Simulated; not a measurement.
# V4Zr2MnNbF6, PBE: a self-consistent calculation at fixed positions

Program: an electronic-structure code (development build), plane waves with its own PAW datasets. The cell is a stack of two films. It was generated, and needn't be a real material.

## Input

Lengths are in Å, energies in eV and positions fractional. Keys for the starting density, mixing and convergence are left out.

```yaml
crystal:
  lattice:
    - [5.46681, -0.180532, 0.061758]
    - [-2.88975, 4.736592, -0.106315]
    - [0.108796, -0.15345, 9.346948]
  atoms:
    - { symbol: V, position: [0.542009, 0.550249, 0.080018] }
    - { symbol: V, position: [0.045626, 0.05132, 0.082972] }
    - { symbol: V, position: [0.050673, 0.554895, 0.088229] }
    - { symbol: V, position: [0.874943, 0.713076, 0.304145] }
    - { symbol: Zr, position: [0.535958, 0.043777, 0.248279] }
    - { symbol: Zr, position: [0.207824, 0.386997, 0.367212] }
    - { symbol: Mn, position: [0.722408, 0.090455, 0.532325] }
    - { symbol: Nb, position: [0.061199, 0.76063, 0.794905] }
    - { symbol: F, position: [0.317279, 0.077481, 0.919095] }
    - { symbol: F, position: [0.733426, 0.695879, 0.921488] }
    - { symbol: F, position: [0.114367, 0.498999, 0.917075] }
    - { symbol: F, position: [0.793353, 0.433273, 0.667001] }
    - { symbol: F, position: [0.373953, 0.814903, 0.663697] }
    - { symbol: F, position: [0.994427, 0.022413, 0.667483] }
kpoints:
  mp_grid: { grid: [4, 4, 2], shift: [0.5, 0.0, 0.0] }
magnetization:
  spin_polarized: false
scf:
  occupations: { method: fermi_dirac }
  lower_state_search: "off"
hamiltonian:
  pseudopotentials: { kind: paw }
  xc: pbe
basis:
  ecutwfc: 420
```

## Result

- Free energy: -33314.5718 eV per cell, -2379.6123 eV per atom (its zero depends on the PAW datasets)
- Energy extrapolated to zero smearing: -33314.2926 eV per cell
- Valence electrons: 146
- k-points at the start of the run: 16
- Spin: not polarised

Electrons near each atom are the smooth valence density's integral over a sphere (radii in Å: V 1.40, Zr 1.40, Mn 1.40, Nb 1.40, F 0.96). The spheres may overlap, only waves up to 11 Å⁻¹ are summed, and the values aren't ionic charges.

| Atom | Electrons |
|---|---|
| V 1 | 12.81 |
| V 2 | 12.27 |
| V 3 | 13.10 |
| V 4 | 12.00 |
| Zr 5 | 9.92 |
| Zr 6 | 9.90 |
| Mn 7 | 14.27 |
| Nb 8 | 11.99 |
| F 9 | 6.79 |
| F 10 | 6.87 |
| F 11 | 6.87 |
| F 12 | 6.73 |
| F 13 | 6.73 |
| F 14 | 6.68 |

Long-wave Fourier components of the smooth valence density, as its integral over the cell times exp(-iG·r), in electrons:

| h k l | d, Å | Re | Im |
|---|---|---|---|
| 0 0 1 | 9.342 | 17.3 | -7.55 |
| 1 -1 0 | 4.845 | -2.33 | -5.70 |
| 0 0 2 | 4.671 | 1.66 | -13.2 |
| 0 1 0 | 4.637 | 0.98 | 13.7 |
| 1 0 0 | 4.573 | 22.8 | 4.74 |
| 1 -1 1 | 4.364 | 22.5 | -26.2 |
| 1 -1 -1 | 4.240 | 9.19 | -4.35 |
| 0 1 -1 | 4.207 | -11.6 | 5.75 |
| 1 0 1 | 4.111 | 10.1 | -11.0 |
| 1 0 -1 | 4.103 | 5.89 | -22.0 |
| 0 1 1 | 4.102 | -22.4 | 20.8 |
| 1 -1 2 | 3.424 | 13.2 | 22.9 |
| 0 1 -2 | 3.344 | 2.45 | -7.49 |
| 1 -1 -2 | 3.305 | -2.37 | 13.9 |

This state isn't known to be the ground state.
